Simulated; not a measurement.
# NiGa7, PBE with spin-orbit coupling: a self-consistent calculation at fixed positions

Program: an electronic-structure code (development build), plane waves with its own PAW datasets. The cell is a known structure type with other elements put in, then strained and with its atoms displaced. It was generated, and needn't be a real material.

## Input

Lengths are in Å, energies in eV and positions fractional. Keys for the starting density, mixing and convergence are left out.

```yaml
crystal:
  lattice:
    - [-0.121176, 5.266354, -0.048252]
    - [5.15441, -0.121176, 0.062812]
    - [2.45362, 2.620984, -5.331434]
  atoms:
    - { symbol: Ni, position: [0.046332, 0.009197, 0.988035], spin: 2, spin_axis: [0.38173, 0.40777, -0.82946] }
    - { symbol: Ga, position: [0.508245, 0.514541, 0.992055] }
    - { symbol: Ga, position: [0.699144, 0.160729, 0.169113] }
    - { symbol: Ga, position: [0.866174, 0.856158, 0.769398] }
    - { symbol: Ga, position: [0.147353, 0.658257, 0.236041] }
    - { symbol: Ga, position: [0.301645, 0.367249, 0.805581] }
    - { symbol: Ga, position: [0.255827, 0.717548, 0.492742] }
    - { symbol: Ga, position: [0.753139, 0.198156, 0.512461] }
kpoints:
  mp_grid: { grid: [4, 4, 4], shift: [0.5, 0.0, 0.5] }
magnetization:
  noncollinear: true
  spin_orbit: true
scf:
  occupations: { method: fermi_dirac }
hamiltonian:
  pseudopotentials: { kind: paw_fr }
  xc: pbe
basis:
  ecutwfc: 420
```

## Result

- Free energy: -32314.6027 eV per cell, -4039.3253 eV per atom (its zero depends on the PAW datasets)
- Energy extrapolated to zero smearing: -32314.5402 eV per cell
- Valence electrons: 109
- k-points at the start of the run: 64
- Spin: spinor wavefunctions, with every site's spin moment under 0.01 μB

Electrons near each atom are the smooth valence density's integral over a sphere (radii in Å: Ni 1.38, Ga 1.40). The spheres may overlap, only waves up to 11 Å⁻¹ are summed, and the values aren't ionic charges.

| Atom | Electrons |
|---|---|
| Ni 1 | 18.54 |
| Ga 2 | 12.75 |
| Ga 3 | 12.43 |
| Ga 4 | 12.59 |
| Ga 5 | 12.63 |
| Ga 6 | 13.07 |
| Ga 7 | 12.48 |
| Ga 8 | 12.12 |

Long-wave Fourier components of the smooth valence density, as its integral over the cell times exp(-iG·r), in electrons:

| h k l | d, Å | Re | Im |
|---|---|---|---|
| 0 0 1 | 5.337 | 16.8 | 2.87 |
| 1 0 1 | 4.752 | 3.99 | -1.16 |
| 1 0 0 | 4.687 | 11.1 | -4.60 |
| 0 1 0 | 4.681 | 5.53 | 0.86 |
| 0 1 1 | 4.596 | 5.72 | -4.03 |
| 1 -1 0 | 3.768 | 4.88 | 7.96 |
| 1 1 1 | 3.598 | 4.39 | -15.8 |
| 1 -1 1 | 3.122 | 37.7 | 29.5 |
| 1 -1 -1 | 3.036 | 40.3 | -40.8 |
| 1 1 0 | 2.990 | 42.2 | 30.5 |
| 1 1 2 | 2.977 | 38.9 | -34.7 |
| 1 0 2 | 2.971 | 8.90 | 1.18 |
| 0 1 -1 | 2.960 | 2.80 | -6.24 |
| 1 0 -1 | 2.924 | 2.10 | -2.83 |

This state isn't known to be the ground state.
